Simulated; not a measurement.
# Sb2Eu2Ag2, r2SCAN: a self-consistent calculation at fixed positions

Program: an electronic-structure code (development build), plane waves with its own PAW datasets. The cell is strained, with displaced atoms. It was generated, and needn't be a real material.

## Input

Lengths are in Å, energies in eV and positions fractional. Keys for the starting density, mixing and convergence are left out.

```yaml
crystal:
  lattice:
    - [2.491996, 4.172797, -0.027985]
    - [-2.232248, 4.022831, 0.027281]
    - [-0.096271, -0.000708, 8.429486]
  atoms:
    - { symbol: Sb, position: [0.25589, 0.404767, 0.249561] }
    - { symbol: Sb, position: [0.661838, 0.683037, 0.767587] }
    - { symbol: Eu, position: [0.963646, 0.068903, 0.006162] }
    - { symbol: Eu, position: [0.000667, 0.999736, 0.510335] }
    - { symbol: Ag, position: [0.333439, 0.388476, 0.722617] }
    - { symbol: Ag, position: [0.623921, 0.693704, 0.246849] }
kpoints:
  mp_grid: { grid: [4, 5, 2], shift: [0.5, 0.5, 0.5] }
magnetization:
  spin_polarized: false
scf:
  occupations: { method: fermi_dirac }
  lower_state_search: standard
hamiltonian:
  pseudopotentials: { kind: paw }
  xc: r2scan
basis:
  ecutwfc: 500
```

## Result

- Free energy: -45756.0005 eV per cell, -7626.0001 eV per atom (its zero depends on the PAW datasets)
- Energy extrapolated to zero smearing: -45755.8261 eV per cell
- Valence electrons: 102
- k-points at the start of the run: 20
- Spin: not polarised

Electrons near each atom are the smooth valence density's integral over a sphere (radii in Å: Sb 1.40, Eu 1.40, Ag 1.40). The spheres may overlap, only waves up to 11 Å⁻¹ are summed, and the values aren't ionic charges.

| Atom | Electrons |
|---|---|
| Sb 1 | 13.26 |
| Sb 2 | 13.25 |
| Eu 3 | 14.70 |
| Eu 4 | 14.69 |
| Ag 5 | 18.18 |
| Ag 6 | 18.16 |

Long-wave Fourier components of the smooth valence density, as its integral over the cell times exp(-iG·r), in electrons:

| h k l | d, Å | Re | Im |
|---|---|---|---|
| 0 0 1 | 8.428 | -1.13 | 0.06 |
| 0 0 2 | 4.214 | -27.5 | -5.92 |
| 1 0 0 | 4.203 | -0.70 | -1.47 |
| 1 1 0 | 4.092 | 2.82 | -1.16 |
| 0 1 0 | 3.978 | -7.49 | 3.25 |
| 1 0 -1 | 3.792 | -3.01 | 7.68 |
| 1 0 1 | 3.731 | 3.35 | 4.33 |
| 1 1 1 | 3.682 | -10.3 | -2.42 |
| 1 1 -1 | 3.679 | 9.16 | -9.37 |
| 0 1 1 | 3.626 | 7.33 | -2.98 |
| 0 1 -1 | 3.570 | -6.80 | -0.68 |
| 1 0 -2 | 3.006 | 43.7 | 5.59 |
| 1 0 2 | 2.946 | 33.3 | 4.48 |
| 1 1 2 | 2.937 | 40.3 | -4.53 |

This state isn't known to be the ground state.
